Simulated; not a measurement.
# F8Cd4, PBE: a self-consistent calculation at fixed positions

Program: an electronic-structure code (development build), plane waves with its own PAW datasets. The cell is a known structure type with other elements put in, then strained and with its atoms displaced. It was generated, and needn't be a real material.

## Input

Lengths are in Å, energies in eV and positions fractional. Keys for the starting density, mixing and convergence are left out.

```yaml
crystal:
  lattice:
    - [9.024885, 0.073071, -0.165372]
    - [0.039916, 5.005128, 0.038261]
    - [-0.086377, 0.036584, 4.704225]
  atoms:
    - { symbol: F, position: [0.008712, 0.266676, 0.93661] }
    - { symbol: F, position: [0.998783, 0.718086, 0.434465] }
    - { symbol: F, position: [0.515123, 0.771924, 0.417751] }
    - { symbol: F, position: [0.503486, 0.237589, 0.920895] }
    - { symbol: F, position: [0.156761, 0.487998, 0.584872] }
    - { symbol: F, position: [0.882709, 0.539113, 0.062216] }
    - { symbol: F, position: [0.373832, 0.977821, 0.042522] }
    - { symbol: F, position: [0.627527, 0.071108, 0.608558] }
    - { symbol: Cd, position: [0.17242, 0.108801, 0.268591] }
    - { symbol: Cd, position: [0.863969, 0.924274, 0.779283] }
    - { symbol: Cd, position: [0.355063, 0.577414, 0.741299] }
    - { symbol: Cd, position: [0.658868, 0.413871, 0.264718] }
kpoints:
  mp_grid: { grid: [2, 4, 4], shift: [0.0, 0.0, 0.5] }
magnetization:
  spin_polarized: false
scf:
  occupations: { method: fermi_dirac }
  lower_state_search: "off"
hamiltonian:
  pseudopotentials: { kind: paw }
  xc: pbe
basis:
  ecutwfc: 420
```

## Result

- Free energy: -39477.0944 eV per cell, -3289.7579 eV per atom (its zero depends on the PAW datasets)
- Energy extrapolated to zero smearing: -39477.0714 eV per cell
- Valence electrons: 136
- k-points at the start of the run: 16
- Spin: not polarised

Electrons near each atom are the smooth valence density's integral over a sphere (radii in Å: F 0.96, Cd 1.40). The spheres may overlap, only waves up to 11 Å⁻¹ are summed, and the values aren't ionic charges.

| Atom | Electrons |
|---|---|
| F 1 | 6.64 |
| F 2 | 6.61 |
| F 3 | 6.61 |
| F 4 | 6.63 |
| F 5 | 6.68 |
| F 6 | 6.62 |
| F 7 | 6.61 |
| F 8 | 6.60 |
| Cd 9 | 18.42 |
| Cd 10 | 18.43 |
| Cd 11 | 18.65 |
| Cd 12 | 18.41 |

Long-wave Fourier components of the smooth valence density, as its integral over the cell times exp(-iG·r), in electrons:

| h k l | d, Å | Re | Im |
|---|---|---|---|
| 1 0 0 | 9.019 | -1.28 | -2.04 |
| 0 1 0 | 5.004 | -2.37 | -4.56 |
| 0 0 1 | 4.701 | 0.36 | 2.88 |
| 2 0 0 | 4.510 | 1.11 | 2.00 |
| 1 1 0 | 4.407 | 10.6 | 2.39 |
| 1 -1 0 | 4.346 | 13.2 | -1.82 |
| 1 0 -1 | 4.234 | 2.04 | 2.92 |
| 1 0 1 | 4.107 | 3.49 | 3.20 |
| 0 1 1 | 3.454 | -12.6 | -11.7 |
| 0 1 -1 | 3.400 | 21.2 | -15.8 |
| 2 1 0 | 3.378 | -31.3 | 8.28 |
| 2 -1 0 | 3.323 | 33.3 | -3.37 |
| 2 0 -1 | 3.316 | 46.2 | 17.7 |
| 1 -1 -1 | 3.243 | 44.3 | -10.9 |

This state isn't known to be the ground state.
